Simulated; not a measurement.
# Cl2, a composed functional: a self-consistent calculation at fixed positions

Program: an electronic-structure code (development build), plane waves with its own PAW datasets. The cell is a known structure type with other elements put in, at an estimated volume. It was generated, and needn't be a real material.

## Input

Lengths are in Å, energies in eV and positions fractional. Keys for the starting density, mixing and convergence are left out.

```yaml
crystal:
  lattice:
    - [0.0, 3.8094, 0.0]
    - [4.327853, -1.9047, 0.0]
    - [0.0, 0.0, -17.922576]
  atoms:
    - { symbol: Cl, position: [0.829, 0.658, 0.75] }
    - { symbol: Cl, position: [0.171, 0.342, 0.25] }
kpoints:
  mp_grid: { grid: [5, 4, 1], shift: [0.0, 0.5, 0.5] }
magnetization:
  spin_polarized: false
scf:
  occupations: { method: fermi_dirac, width: 0.0376 }
  lower_state_search: "off"
hamiltonian:
  pseudopotentials: { kind: paw }
  xc: { exchange: slater, correlation: lyp }
basis:
  ecutwfc: 420
```

## Result

- Free energy: -2050.1252 eV per cell, -1025.0626 eV per atom (its zero depends on the PAW datasets)
- Energy extrapolated to zero smearing: -2050.0743 eV per cell
- Valence electrons: 14
- k-points at the start of the run: 10
- Spin: not polarised

Electrons near each atom are the smooth valence density's integral over a sphere (radii in Å: Cl 1.28). The spheres may overlap, only waves up to 11 Å⁻¹ are summed, and the values aren't ionic charges.

| Atom | Electrons |
|---|---|
| Cl 1 | 5.75 |
| Cl 2 | 5.75 |

Long-wave Fourier components of the smooth valence density, as its integral over the cell times exp(-iG·r), in electrons:

| h k l | d, Å | Re | Im |
|---|---|---|---|
| 0 0 2 | 8.961 | -12.8 | 0.00 |
| 0 0 4 | 4.481 | 9.96 | 0.00 |
| 0 1 0 | 4.328 | -5.31 | 0.00 |
| 0 1 1 | 4.207 | -7.98 | 0.00 |
| 0 1 -1 | 4.207 | 7.98 | 0.00 |
| 0 1 2 | 3.897 | 4.89 | 0.00 |
| 0 1 -2 | 3.897 | 4.89 | 0.00 |
| 0 1 3 | 3.505 | 6.77 | 0.00 |
| 0 1 -3 | 3.505 | -6.77 | 0.00 |
| 1 0 0 | 3.487 | 3.85 | 0.00 |
| 1 -1 0 | 3.487 | 3.85 | 0.00 |
| 1 0 1 | 3.422 | -6.97 | 0.00 |
| 1 0 -1 | 3.422 | 6.97 | 0.00 |
| 1 -1 1 | 3.422 | 6.97 | 0.00 |

This state isn't known to be the ground state.
